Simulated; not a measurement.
# LaO5Ba2Mo, PBE: a self-consistent calculation at fixed positions

Program: an electronic-structure code (development build), plane waves with its own PAW datasets. The cell is a crystal's, with a point defect. It was generated, and needn't be a real material.

## Input

Lengths are in Å, energies in eV and positions fractional. Keys for the starting density, mixing and convergence are left out.

```yaml
crystal:
  lattice:
    - [3.062398, 3.150063, 4.443921]
    - [3.093664, -3.036921, 4.359108]
    - [6.078171, -0.027938, 0.090094]
  atoms:
    - { symbol: La, position: [0.500643, 0.475712, 0.006265] }
    - { symbol: O, position: [0.197623, 0.74531, 0.300565] }
    - { symbol: O, position: [0.824325, 0.253589, 0.222491] }
    - { symbol: O, position: [0.205846, 0.724733, 0.777398] }
    - { symbol: Ba, position: [0.759492, 0.740276, 0.257754] }
    - { symbol: Ba, position: [0.23821, 0.249592, 0.763243] }
    - { symbol: Mo, position: [0.000113, 0.983213, 0.530657] }
    - { symbol: O, position: [0.277742, 0.173541, 0.277435] }
    - { symbol: O, position: [0.754156, 0.834461, 0.682704] }
kpoints:
  mp_grid: { grid: [4, 4, 4], shift: [0.0, 0.0, 0.0] }
magnetization:
  spin_polarized: true
  magnetic_field: 2.36
scf:
  occupations: { method: fermi_dirac }
hamiltonian:
  pseudopotentials: { kind: paw }
  xc: pbe
basis:
  ecutwfc: 420
```

## Result

- Free energy: -25951.0834 eV per cell, -2883.4537 eV per atom (its zero depends on the PAW datasets)
- Energy extrapolated to zero smearing: -25951.0215 eV per cell
- Valence electrons: 75
- k-points at the start of the run: 36
- Spin: collinear
- Total spin moment of the cell: about 2.0 μB

Electrons near each atom are the smooth valence density's integral over a sphere (radii in Å: La 1.40, O 0.95, Ba 1.40, Mo 1.40). The spheres may overlap, only waves up to 11 Å⁻¹ are summed, and the values aren't ionic charges. The spin moments are the program's own, from other spheres that don't overlap.

| Atom | Electrons | Spin moment, μB |
|---|---|---|
| La 1 | 8.37 | 0.04 |
| O 2 | 5.62 | 0.07 |
| O 3 | 5.63 | 0.03 |
| O 4 | 5.71 | 0.03 |
| Ba 5 | 7.36 | 0.03 |
| Ba 6 | 7.37 | 0.02 |
| Mo 7 | 13.26 | 0.58 |
| O 8 | 5.66 | 0.01 |
| O 9 | 5.75 | 0.01 |

Long-wave Fourier components of the smooth valence density, as its integral over the cell times exp(-iG·r), in electrons:

| h k l | d, Å | Re | Im |
|---|---|---|---|
| 1 0 0 | 5.115 | 9.49 | -5.50 |
| 1 1 1 | 5.040 | -7.71 | -3.63 |
| 0 1 0 | 4.972 | 7.36 | 5.14 |
| 0 0 1 | 4.928 | -6.15 | -3.94 |
| 0 1 1 | 4.357 | -20.9 | -3.47 |
| 1 1 0 | 4.354 | 10.2 | 4.40 |
| 1 0 1 | 4.313 | -9.94 | 0.28 |
| 2 1 1 | 3.124 | -7.39 | -3.13 |
| 1 -1 0 | 3.092 | 13.5 | -2.10 |
| 1 0 -1 | 3.086 | -14.4 | -0.71 |
| 1 2 1 | 3.074 | -15.4 | -1.41 |
| 1 1 2 | 3.038 | 13.8 | 0.07 |
| 0 1 -1 | 3.007 | -7.46 | -5.61 |
| 2 1 0 | 2.659 | 8.84 | -3.00 |

This state isn't known to be the ground state.
